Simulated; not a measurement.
# Tl4Zn2Br8, r2SCAN: a self-consistent calculation at fixed positions

Program: an electronic-structure code (development build), plane waves with its own PAW datasets. The cell is a known structure type with other elements put in, then strained and with its atoms displaced. It was generated, and needn't be a real material.

## Input

Lengths are in Å, energies in eV and positions fractional. Keys for the starting density, mixing and convergence are left out.

```yaml
crystal:
  lattice:
    - [7.074069, -0.010197, 0.047994]
    - [-0.01061, 7.240699, 0.009588]
    - [2.706667, 0.006839, 8.047927]
  atoms:
    - { symbol: Tl, position: [0.24673, 0.527022, 0.42325] }
    - { symbol: Tl, position: [0.756198, 0.020815, 0.557667] }
    - { symbol: Zn, position: [0.766008, 0.454586, 0.803878] }
    - { symbol: Zn, position: [0.214803, 0.97769, 0.199038] }
    - { symbol: Br, position: [0.006566, 0.240471, 0.255875] }
    - { symbol: Br, position: [0.987072, 0.75907, 0.764063] }
    - { symbol: Br, position: [0.028042, 0.239596, 0.719769] }
    - { symbol: Br, position: [0.960833, 0.73735, 0.284904] }
    - { symbol: Tl, position: [0.222091, 0.503401, 0.954332] }
    - { symbol: Tl, position: [0.790622, 0.008559, 0.054321] }
    - { symbol: Br, position: [0.576637, 0.468353, 0.634191] }
    - { symbol: Br, position: [0.427727, 0.935256, 0.388614] }
    - { symbol: Br, position: [0.571939, 0.425344, 0.068092] }
    - { symbol: Br, position: [0.41959, 0.943134, 0.919155] }
kpoints:
  mp_grid: { grid: [3, 3, 3], shift: [0.5, 0.0, 0.0] }
magnetization:
  spin_polarized: false
scf:
  occupations: { method: fermi_dirac }
  lower_state_search: "off"
hamiltonian:
  pseudopotentials: { kind: paw }
  xc: r2scan
basis:
  ecutwfc: 500
```

## Result

- Free energy: -74841.6676 eV per cell, -5345.8334 eV per atom (its zero depends on the PAW datasets)
- Energy extrapolated to zero smearing: -74841.6676 eV per cell
- Valence electrons: 132
- k-points at the start of the run: 14
- Spin: not polarised

Electrons near each atom are the smooth valence density's integral over a sphere (radii in Å: Tl 1.40, Zn 1.40, Br 1.40). The spheres may overlap, only waves up to 11 Å⁻¹ are summed, and the values aren't ionic charges.

| Atom | Electrons |
|---|---|
| Tl 1 | 11.17 |
| Tl 2 | 11.19 |
| Zn 3 | 11.57 |
| Zn 4 | 11.32 |
| Br 5 | 6.17 |
| Br 6 | 6.11 |
| Br 7 | 6.15 |
| Br 8 | 6.14 |
| Tl 9 | 11.20 |
| Tl 10 | 11.20 |
| Br 11 | 6.18 |
| Br 12 | 6.11 |
| Br 13 | 6.22 |
| Br 14 | 6.13 |

Long-wave Fourier components of the smooth valence density, as its integral over the cell times exp(-iG·r), in electrons:

| h k l | d, Å | Re | Im |
|---|---|---|---|
| 0 0 1 | 8.029 | 8.18 | -0.76 |
| 0 1 0 | 7.241 | 0.95 | -0.87 |
| 1 0 0 | 6.690 | 11.2 | 0.53 |
| 1 0 1 | 6.232 | -20.7 | -2.87 |
| 0 1 1 | 5.384 | 4.18 | -21.3 |
| 0 1 -1 | 5.370 | -6.21 | 17.1 |
| 1 -1 0 | 4.922 | -5.58 | 11.2 |
| 1 1 0 | 4.905 | 11.2 | 10.1 |
| 1 -1 1 | 4.726 | 2.81 | -10.0 |
| 1 1 1 | 4.720 | 3.51 | -4.93 |
| 1 0 -1 | 4.474 | 21.3 | 1.36 |
| 1 0 2 | 4.077 | -1.96 | -0.24 |
| 0 0 2 | 4.015 | -0.17 | 2.57 |
| 1 -1 -1 | 3.812 | -1.05 | -5.08 |

This state isn't known to be the ground state.
